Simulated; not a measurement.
# Hg2Ag2V2O8, a composed functional: a self-consistent calculation at fixed positions

Program: an electronic-structure code (development build), plane waves with its own PAW datasets. The cell is strained, with displaced atoms. It was generated, and needn't be a real material.

## Input

Lengths are in Å, energies in eV and positions fractional. Keys for the starting density, mixing and convergence are left out.

```yaml
crystal:
  lattice:
    - [0.014045, 5.848354, 0.026115]
    - [5.104979, -2.911651, -0.028617]
    - [0.60462, -0.031836, -7.124426]
  atoms:
    - { symbol: Hg, position: [0.007562, 0.001348, 0.496566] }
    - { symbol: Hg, position: [0.002922, 0.998034, 0.999241] }
    - { symbol: Ag, position: [0.642671, 0.279084, 0.240431] }
    - { symbol: Ag, position: [0.365153, 0.723465, 0.756162] }
    - { symbol: V, position: [0.688369, 0.374272, 0.748659] }
    - { symbol: V, position: [0.314269, 0.626472, 0.247418] }
    - { symbol: O, position: [0.343941, 0.28151, 0.769746] }
    - { symbol: O, position: [0.059928, 0.715076, 0.229224] }
    - { symbol: O, position: [0.920562, 0.736621, 0.742724] }
    - { symbol: O, position: [0.189557, 0.263148, 0.263706] }
    - { symbol: O, position: [0.495977, 0.743452, 0.447205] }
    - { symbol: O, position: [0.743887, 0.245732, 0.553334] }
    - { symbol: O, position: [0.778984, 0.244514, 0.944291] }
    - { symbol: O, position: [0.53593, 0.761492, 0.05128] }
kpoints:
  mp_grid: { grid: [4, 4, 3], shift: [0.5, 0.5, 0.5] }
magnetization:
  spin_polarized: false
scf:
  occupations: { method: fermi_dirac, width: 0.0105 }
  lower_state_search: "off"
hamiltonian:
  pseudopotentials: { kind: paw }
  xc: { exchange: r2scan, correlation: pbe }
basis:
  ecutwfc: 500
```

## Result

- Free energy: -53239.5898 eV per cell, -3802.8278 eV per atom (its zero depends on the PAW datasets)
- Energy extrapolated to zero smearing: -53239.5898 eV per cell
- Valence electrons: 152
- k-points at the start of the run: 24
- Spin: not polarised

Electrons near each atom are the smooth valence density's integral over a sphere (radii in Å: Hg 1.40, Ag 1.40, V 1.40, O 0.95). The spheres may overlap, only waves up to 11 Å⁻¹ are summed, and the values aren't ionic charges.

| Atom | Electrons |
|---|---|
| Hg 1 | 18.47 |
| Hg 2 | 18.31 |
| Ag 3 | 17.82 |
| Ag 4 | 17.83 |
| V 5 | 13.79 |
| V 6 | 13.73 |
| O 7 | 5.62 |
| O 8 | 5.63 |
| O 9 | 5.66 |
| O 10 | 5.68 |
| O 11 | 5.65 |
| O 12 | 5.65 |
| O 13 | 5.67 |
| O 14 | 5.66 |

Long-wave Fourier components of the smooth valence density, as its integral over the cell times exp(-iG·r), in electrons:

| h k l | d, Å | Re | Im |
|---|---|---|---|
| 0 0 1 | 7.122 | 2.50 | -0.08 |
| 0 1 0 | 5.092 | 9.94 | 0.10 |
| 1 0 0 | 5.084 | 2.88 | 2.39 |
| 1 -1 0 | 5.059 | 3.25 | 2.03 |
| 0 1 1 | 4.326 | -9.20 | 0.56 |
| 1 -1 -1 | 4.229 | -3.03 | -1.03 |
| 1 0 1 | 4.210 | -2.85 | -1.04 |
| 1 0 -1 | 4.070 | 3.06 | 3.28 |
| 1 -1 1 | 4.028 | 2.12 | 1.77 |
| 0 1 -1 | 3.981 | 9.01 | 0.34 |
| 0 0 2 | 3.561 | -21.8 | 0.23 |
| 0 1 2 | 3.046 | 45.1 | 0.85 |
| 1 -1 -2 | 2.985 | 37.5 | 10.9 |
| 1 0 2 | 2.967 | 37.3 | 13.3 |

This state isn't known to be the ground state.
